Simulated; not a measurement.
# B6Si, PBE: a self-consistent calculation at fixed positions

Program: an electronic-structure code (development build), plane waves with its own PAW datasets. The cell is strained, with displaced atoms. It was generated, and needn't be a real material.

## Input

Lengths are in Å, energies in eV and positions fractional. Keys for the starting density, mixing and convergence are left out.

```yaml
crystal:
  lattice:
    - [4.105322, -0.113592, 0.013531]
    - [-0.113592, 4.25521, -0.062796]
    - [0.013531, -0.062796, 4.147564]
  atoms:
    - { symbol: B, position: [0.215866, 0.496573, 0.499522] }
    - { symbol: B, position: [0.492711, 0.214793, 0.491172] }
    - { symbol: B, position: [0.790461, 0.487134, 0.485977] }
    - { symbol: B, position: [0.494492, 0.795051, 0.490689] }
    - { symbol: B, position: [0.491925, 0.507336, 0.207133] }
    - { symbol: B, position: [0.501777, 0.500117, 0.791272] }
    - { symbol: Si, position: [0.007862, 0.001179, 0.004567] }
kpoints:
  mp_grid: { grid: [5, 4, 4], shift: [0.0, 0.0, 0.5] }
magnetization:
  spin_polarized: false
scf:
  occupations: { method: fermi_dirac }
  lower_state_search: "off"
hamiltonian:
  pseudopotentials: { kind: paw }
  xc: pbe
basis:
  ecutwfc: 420
```

## Result

- Free energy: -1567.5733 eV per cell, -223.9390 eV per atom (its zero depends on the PAW datasets)
- Energy extrapolated to zero smearing: -1567.5697 eV per cell
- Valence electrons: 22
- k-points at the start of the run: 40
- Spin: not polarised

Electrons near each atom are the smooth valence density's integral over a sphere (radii in Å: B 1.15, Si 1.40). The spheres may overlap, only waves up to 11 Å⁻¹ are summed, and the values aren't ionic charges.

| Atom | Electrons |
|---|---|
| B 1 | 3.73 |
| B 2 | 3.60 |
| B 3 | 3.56 |
| B 4 | 3.45 |
| B 5 | 3.68 |
| B 6 | 3.53 |
| Si 7 | 2.42 |

Long-wave Fourier components of the smooth valence density, as its integral over the cell times exp(-iG·r), in electrons:

| h k l | d, Å | Re | Im |
|---|---|---|---|
| 0 1 0 | 4.249 | -5.45 | -0.17 |
| 0 0 1 | 4.146 | -5.28 | -0.47 |
| 1 0 0 | 4.101 | -5.35 | -0.36 |
| 1 -1 0 | 3.034 | 2.36 | 0.10 |
| 0 1 -1 | 3.012 | 2.26 | 0.13 |
| 0 1 1 | 2.925 | 2.21 | 0.28 |
| 1 0 1 | 2.923 | 2.18 | 0.21 |
| 1 0 -1 | 2.908 | 2.11 | -0.02 |
| 1 1 0 | 2.874 | 2.21 | -0.04 |
| 1 -1 1 | 2.478 | 2.04 | 0.04 |
| 1 -1 -1 | 2.420 | 1.82 | -0.03 |
| 1 1 -1 | 2.380 | 1.70 | -0.06 |
| 1 1 1 | 2.344 | 1.44 | -0.03 |
| 0 2 0 | 2.124 | 1.69 | 0.16 |

This state isn't known to be the ground state.
